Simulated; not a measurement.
# Pd4Os4Ca4, LDA with spin-orbit coupling: a self-consistent calculation at fixed positions

Program: an electronic-structure code (development build), plane waves with its own PAW datasets. The cell is a known structure type with other elements put in, at an estimated volume. It was generated, and needn't be a real material.

## Input

Lengths are in Å, energies in eV and positions fractional. Keys for the starting density, mixing and convergence are left out.

```yaml
crystal:
  lattice:
    - [6.740105, 0.0, 0.0]
    - [0.0, 4.047767, 0.0]
    - [0.0, 0.0, 7.736308]
  atoms:
    - { symbol: Pd, position: [0.2702, 0.25, 0.3759] }
    - { symbol: Pd, position: [0.2298, 0.75, 0.8759] }
    - { symbol: Pd, position: [0.7702, 0.25, 0.1241] }
    - { symbol: Pd, position: [0.7298, 0.75, 0.6241] }
    - { symbol: Os, position: [0.1484, 0.25, 0.065] }
    - { symbol: Os, position: [0.3516, 0.75, 0.565] }
    - { symbol: Os, position: [0.6484, 0.25, 0.435] }
    - { symbol: Os, position: [0.8516, 0.75, 0.935] }
    - { symbol: Ca, position: [0.0291, 0.25, 0.6787] }
    - { symbol: Ca, position: [0.4709, 0.75, 0.1787] }
    - { symbol: Ca, position: [0.5291, 0.25, 0.8213] }
    - { symbol: Ca, position: [0.9709, 0.75, 0.3213] }
kpoints:
  mp_grid: { grid: [3, 5, 3], shift: [0.5, 0.5, 0.5] }
magnetization:
  noncollinear: true
  spin_orbit: true
scf:
  occupations: { method: fermi_dirac }
hamiltonian:
  pseudopotentials: { kind: paw_fr }
  xc: lda
basis:
  ecutwfc: 420
```

## Result

- Free energy: -79060.2115 eV per cell, -6588.3510 eV per atom (its zero depends on the PAW datasets)
- Energy extrapolated to zero smearing: -79059.9791 eV per cell
- Valence electrons: 176
- k-points at the start of the run: 12
- Spin: spinor wavefunctions, with every site's spin moment under 0.01 μB

Electrons near each atom are the smooth valence density's integral over a sphere (radii in Å: Pd 1.40, Os 1.40, Ca 1.40). The spheres may overlap, only waves up to 11 Å⁻¹ are summed, and the values aren't ionic charges.

| Atom | Electrons |
|---|---|
| Pd 1 | 17.67 |
| Pd 2 | 17.67 |
| Pd 3 | 17.67 |
| Pd 4 | 17.67 |
| Os 5 | 14.84 |
| Os 6 | 14.84 |
| Os 7 | 14.84 |
| Os 8 | 14.84 |
| Ca 9 | 8.75 |
| Ca 10 | 8.75 |
| Ca 11 | 8.75 |
| Ca 12 | 8.75 |

Long-wave Fourier components of the smooth valence density, as its integral over the cell times exp(-iG·r), in electrons:

| h k l | d, Å | Re | Im |
|---|---|---|---|
| 1 0 1 | 5.082 | 20.4 | 0.00 |
| 1 0 -1 | 5.082 | 20.4 | 0.00 |
| 0 0 2 | 3.868 | 14.2 | 0.00 |
| 0 1 1 | 3.587 | -30.5 | 0.00 |
| 0 1 -1 | 3.587 | 30.5 | 0.00 |
| 2 0 0 | 3.370 | -37.6 | 0.00 |
| 1 0 2 | 3.355 | 22.8 | 0.00 |
| 1 0 -2 | 3.355 | -22.8 | 0.00 |
| 1 1 1 | 3.166 | 7.77 | 0.00 |
| 1 1 -1 | 3.166 | 7.77 | 0.00 |
| 1 -1 1 | 3.166 | -7.77 | 0.00 |
| 1 -1 -1 | 3.166 | -7.77 | 0.00 |
| 2 0 1 | 3.090 | 1.64 | 0.00 |
| 2 0 -1 | 3.090 | -1.64 | 0.00 |

This state isn't known to be the ground state.
